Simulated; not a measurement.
# CaH2Br2, r2SCAN: a self-consistent calculation at fixed positions

Program: an electronic-structure code (development build), plane waves with its own PAW datasets. The cell is a crystal's, with a point defect. It was generated, and needn't be a real material.

## Input

Lengths are in Å, energies in eV and positions fractional. Keys for the starting density, mixing and convergence are left out.

```yaml
crystal:
  lattice:
    - [3.855288, 0.010413, -0.013646]
    - [0.010413, 3.854165, 0.003453]
    - [-0.027982, 0.00708, 7.901219]
  atoms:
    - { symbol: Ca, position: [0.529679, 0.042291, 0.851327] }
    - { symbol: H, position: [0.984079, 0.003411, 0.001286] }
    - { symbol: H, position: [0.503094, 0.512785, 0.986159] }
    - { symbol: Br, position: [0.995214, 0.499616, 0.67995] }
    - { symbol: Br, position: [0.503121, 0.013543, 0.334958] }
kpoints:
  mp_grid: { grid: [5, 5, 3], shift: [0.0, 0.5, 0.0] }
magnetization:
  spin_polarized: false
scf:
  occupations: { method: fermi_dirac }
  lower_state_search: "off"
hamiltonian:
  pseudopotentials: { kind: paw }
  xc: r2scan
basis:
  ecutwfc: 500
```

## Result

- Free energy: -7439.5395 eV per cell, -1487.9079 eV per atom (its zero depends on the PAW datasets)
- Energy extrapolated to zero smearing: -7439.4190 eV per cell
- Valence electrons: 26
- k-points at the start of the run: 38
- Spin: not polarised

Electrons near each atom are the smooth valence density's integral over a sphere (radii in Å: Ca 1.40, H 0.66, Br 1.40). The spheres may overlap, only waves up to 11 Å⁻¹ are summed, and the values aren't ionic charges.

| Atom | Electrons |
|---|---|
| Ca 1 | 8.43 |
| H 2 | 0.55 |
| H 3 | 0.57 |
| Br 4 | 6.08 |
| Br 5 | 5.76 |

Long-wave Fourier components of the smooth valence density, as its integral over the cell times exp(-iG·r), in electrons:

| h k l | d, Å | Re | Im |
|---|---|---|---|
| 0 0 1 | 7.901 | 1.42 | 7.38 |
| 0 0 2 | 3.950 | -5.04 | 7.05 |
| 1 0 0 | 3.855 | -6.39 | 1.55 |
| 0 1 0 | 3.854 | 6.20 | -2.06 |
| 1 0 -1 | 3.474 | -2.37 | -0.63 |
| 0 1 1 | 3.466 | 4.34 | -2.32 |
| 0 1 -1 | 3.462 | 2.18 | 0.79 |
| 1 0 1 | 3.455 | -4.33 | 2.01 |
| 1 0 -2 | 2.769 | 1.98 | 8.70 |
| 0 1 2 | 2.761 | 0.44 | 9.16 |
| 0 1 -2 | 2.756 | -2.49 | -8.00 |
| 1 0 2 | 2.749 | 0.14 | -9.17 |
| 1 1 0 | 2.733 | -7.98 | 2.40 |
| 1 -1 0 | 2.718 | -8.42 | -0.50 |

This state isn't known to be the ground state.
